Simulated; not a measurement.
# Os2Si2La, a composed functional: a self-consistent calculation at fixed positions

Program: an electronic-structure code (development build), plane waves with its own PAW datasets. The cell matches entry 1538243 of the Crystallography Open Database, at 1.015 times its volume per atom.

## Input

Lengths are in Å, energies in eV and positions fractional. Keys for the starting density, mixing and convergence are left out.

```yaml
crystal:
  lattice:
    - [0.0, 4.220854, 0.0]
    - [4.220854, 0.0, 0.0]
    - [2.110427, 2.110427, -5.05603]
  atoms:
    - { symbol: Os, position: [0.75, 0.25, 0.5] }
    - { symbol: Os, position: [0.25, 0.75, 0.5] }
    - { symbol: Si, position: [0.375, 0.375, 0.25] }
    - { symbol: Si, position: [0.625, 0.625, 0.75] }
    - { symbol: La, position: [0.0, 0.0, 0.0] }
kpoints:
  mp_grid: { grid: [5, 5, 4], shift: [0.5, 0.5, 0.5] }
magnetization:
  spin_polarized: false
scf:
  occupations: { method: fermi_dirac }
  lower_state_search: "off"
hamiltonian:
  pseudopotentials: { kind: paw }
  xc: { exchange: r2scan, correlation: pbe }
basis:
  ecutwfc: 500
```

## Result

- Free energy: -30336.7657 eV per cell, -6067.3531 eV per atom (its zero depends on the PAW datasets)
- Energy extrapolated to zero smearing: -30336.7183 eV per cell
- Valence electrons: 51
- k-points at the start of the run: 30
- Spin: not polarised

Electrons near each atom are the smooth valence density's integral over a sphere (radii in Å: Os 1.40, Si 1.40, La 1.40). The spheres may overlap, only waves up to 11 Å⁻¹ are summed, and the values aren't ionic charges.

| Atom | Electrons |
|---|---|
| Os 1 | 15.00 |
| Os 2 | 15.00 |
| Si 3 | 3.91 |
| Si 4 | 3.91 |
| La 5 | 8.23 |

Long-wave Fourier components of the smooth valence density, as its integral over the cell times exp(-iG·r), in electrons:

| h k l | d, Å | Re | Im |
|---|---|---|---|
| 0 0 1 | 5.056 | -18.7 | 0.00 |
| 0 1 0 | 3.895 | 3.10 | 0.00 |
| 0 1 1 | 3.895 | 3.10 | 0.00 |
| 1 0 0 | 3.895 | 3.10 | 0.00 |
| 1 0 1 | 3.895 | 3.10 | 0.00 |
| 1 1 1 | 2.985 | -12.1 | 0.00 |
| 1 -1 0 | 2.985 | -12.1 | 0.00 |
| 0 1 2 | 2.634 | 4.07 | 0.00 |
| 0 1 -1 | 2.634 | 4.08 | 0.00 |
| 1 0 2 | 2.634 | 4.07 | 0.00 |
| 1 0 -1 | 2.634 | 4.08 | 0.00 |
| 1 1 0 | 2.570 | 18.1 | 0.00 |
| 1 1 2 | 2.570 | 18.1 | 0.00 |
| 1 -1 1 | 2.570 | 18.1 | 0.00 |

This state isn't known to be the ground state.
